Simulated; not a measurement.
# Pd4Lu4Br2, r2SCAN: a self-consistent calculation at fixed positions

Program: an electronic-structure code (development build), plane waves with its own PAW datasets. The cell is a known structure type with other elements put in, at an estimated volume. It was generated, and needn't be a real material.

## Input

Lengths are in Å, energies in eV and positions fractional. Keys for the starting density, mixing and convergence are left out.

```yaml
crystal:
  lattice:
    - [7.710429, 0.0, 0.0]
    - [0.0, 7.710429, 0.0]
    - [0.0, 0.0, 3.567965]
  atoms:
    - { symbol: Pd, position: [0.3717, 0.8717, 0.0] }
    - { symbol: Pd, position: [0.1283, 0.3717, 0.0] }
    - { symbol: Pd, position: [0.6283, 0.1283, 0.0] }
    - { symbol: Pd, position: [0.8717, 0.6283, 0.0] }
    - { symbol: Lu, position: [0.1684, 0.6684, 0.5] }
    - { symbol: Lu, position: [0.3316, 0.1684, 0.5] }
    - { symbol: Lu, position: [0.8316, 0.3316, 0.5] }
    - { symbol: Lu, position: [0.6684, 0.8316, 0.5] }
    - { symbol: Br, position: [0.0, 0.0, 0.0] }
    - { symbol: Br, position: [0.5, 0.5, 0.0] }
kpoints:
  mp_grid: { grid: [3, 3, 5], shift: [0.0, 0.0, 0.5] }
magnetization:
  spin_polarized: false
scf:
  occupations: { method: fermi_dirac }
  lower_state_search: "off"
hamiltonian:
  pseudopotentials: { kind: paw }
  xc: r2scan
basis:
  ecutwfc: 500
```

## Result

- Free energy: -92512.0574 eV per cell, -9251.2057 eV per atom (its zero depends on the PAW datasets)
- Energy extrapolated to zero smearing: -92511.9821 eV per cell
- Valence electrons: 186
- k-points at the start of the run: 9
- Spin: not polarised

Electrons near each atom are the smooth valence density's integral over a sphere (radii in Å: Pd 1.40, Lu 1.40, Br 1.40). The spheres may overlap, only waves up to 11 Å⁻¹ are summed, and the values aren't ionic charges.

| Atom | Electrons |
|---|---|
| Pd 1 | 17.44 |
| Pd 2 | 17.44 |
| Pd 3 | 17.44 |
| Pd 4 | 17.44 |
| Lu 5 | 22.84 |
| Lu 6 | 22.84 |
| Lu 7 | 22.84 |
| Lu 8 | 22.84 |
| Br 9 | 6.09 |
| Br 10 | 6.09 |

Long-wave Fourier components of the smooth valence density, as its integral over the cell times exp(-iG·r), in electrons:

| h k l | d, Å | Re | Im |
|---|---|---|---|
| 1 1 0 | 5.452 | -40.6 | 0.00 |
| 1 -1 0 | 5.452 | -40.6 | 0.00 |
| 0 2 0 | 3.855 | -34.4 | 0.00 |
| 2 0 0 | 3.855 | -34.4 | 0.00 |
| 0 0 1 | 3.568 | -14.8 | 0.00 |
| 1 2 0 | 3.448 | -17.7 | 0.00 |
| 1 -2 0 | 3.448 | 17.7 | 0.00 |
| 2 1 0 | 3.448 | 17.7 | 0.00 |
| 2 -1 0 | 3.448 | -17.7 | 0.00 |
| 1 1 1 | 2.986 | -0.08 | 0.00 |
| 1 1 -1 | 2.986 | -0.08 | 0.00 |
| 1 -1 1 | 2.986 | -0.08 | 0.00 |
| 1 -1 -1 | 2.986 | -0.08 | 0.00 |
| 2 2 0 | 2.726 | 22.5 | 0.00 |

This state isn't known to be the ground state.
